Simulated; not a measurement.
# Er2As2O8, PBE: a self-consistent calculation at fixed positions

Program: an electronic-structure code (development build), plane waves with its own PAW datasets. The cell is a known structure type with other elements put in, then strained and with its atoms displaced. It was generated, and needn't be a real material.

## Input

Lengths are in Å, energies in eV and positions fractional. Keys for the starting density, mixing and convergence are left out.

```yaml
crystal:
  lattice:
    - [-3.556717, 3.549153, 3.22727]
    - [3.538829, -3.54585, 3.203623]
    - [3.568113, 3.557247, -3.223586]
  atoms:
    - { symbol: Er, position: [0.86007, 0.110729, 0.75035] }
    - { symbol: Er, position: [0.120445, 0.859199, 0.232176] }
    - { symbol: As, position: [0.636057, 0.366741, 0.242727] }
    - { symbol: As, position: [0.40045, 0.641598, 0.747524] }
    - { symbol: O, position: [0.638947, 0.219524, 0.429646] }
    - { symbol: O, position: [0.192205, 0.262065, 0.566264] }
    - { symbol: O, position: [0.259896, 0.19268, 0.065529] }
    - { symbol: O, position: [0.167776, 0.610734, 0.919612] }
    - { symbol: O, position: [0.35474, 0.787263, 0.537634] }
    - { symbol: O, position: [0.789768, 0.357052, 0.040684] }
    - { symbol: O, position: [0.736796, 0.812138, 0.954908] }
    - { symbol: O, position: [0.791962, 0.716033, 0.42533] }
kpoints:
  mp_grid: { grid: [4, 4, 4], shift: [0.0, 0.5, 0.0] }
magnetization:
  spin_polarized: false
scf:
  occupations: { method: fermi_dirac }
  lower_state_search: "off"
hamiltonian:
  pseudopotentials: { kind: paw }
  xc: pbe
basis:
  ecutwfc: 420
```

## Result

- Free energy: -38427.9222 eV per cell, -3202.3268 eV per atom (its zero depends on the PAW datasets)
- Energy extrapolated to zero smearing: -38427.2652 eV per cell
- Valence electrons: 122
- k-points at the start of the run: 32
- Spin: not polarised

Electrons near each atom are the smooth valence density's integral over a sphere (radii in Å: Er 1.40, As 1.40, O 0.95). The spheres may overlap, only waves up to 11 Å⁻¹ are summed, and the values aren't ionic charges.

| Atom | Electrons |
|---|---|
| Er 1 | 19.93 |
| Er 2 | 19.97 |
| As 3 | 16.70 |
| As 4 | 15.85 |
| O 5 | 5.86 |
| O 6 | 5.65 |
| O 7 | 5.69 |
| O 8 | 5.63 |
| O 9 | 5.75 |
| O 10 | 5.79 |
| O 11 | 5.83 |
| O 12 | 5.78 |

Long-wave Fourier components of the smooth valence density, as its integral over the cell times exp(-iG·r), in electrons:

| h k l | d, Å | Re | Im |
|---|---|---|---|
| 0 0 1 | 5.033 | 2.62 | -0.62 |
| 1 -1 0 | 5.017 | -2.36 | -0.59 |
| 1 0 -1 | 4.782 | 10.2 | 2.22 |
| 1 0 0 | 4.771 | 6.49 | 4.05 |
| 0 1 -1 | 4.766 | -4.65 | -1.86 |
| 0 1 0 | 4.755 | 6.50 | 1.75 |
| 1 -1 -1 | 3.553 | 59.1 | -4.09 |
| 1 -1 1 | 3.553 | -59.0 | -0.36 |
| 1 1 -1 | 3.215 | -0.67 | 2.45 |
| 1 0 -2 | 2.857 | 6.72 | -0.47 |
| 0 1 -2 | 2.854 | 0.30 | 1.04 |
| 2 -1 -1 | 2.853 | -8.53 | 2.86 |
| 1 0 1 | 2.850 | 4.07 | -0.61 |
| 2 -1 0 | 2.850 | 1.49 | -2.78 |

This state isn't known to be the ground state.
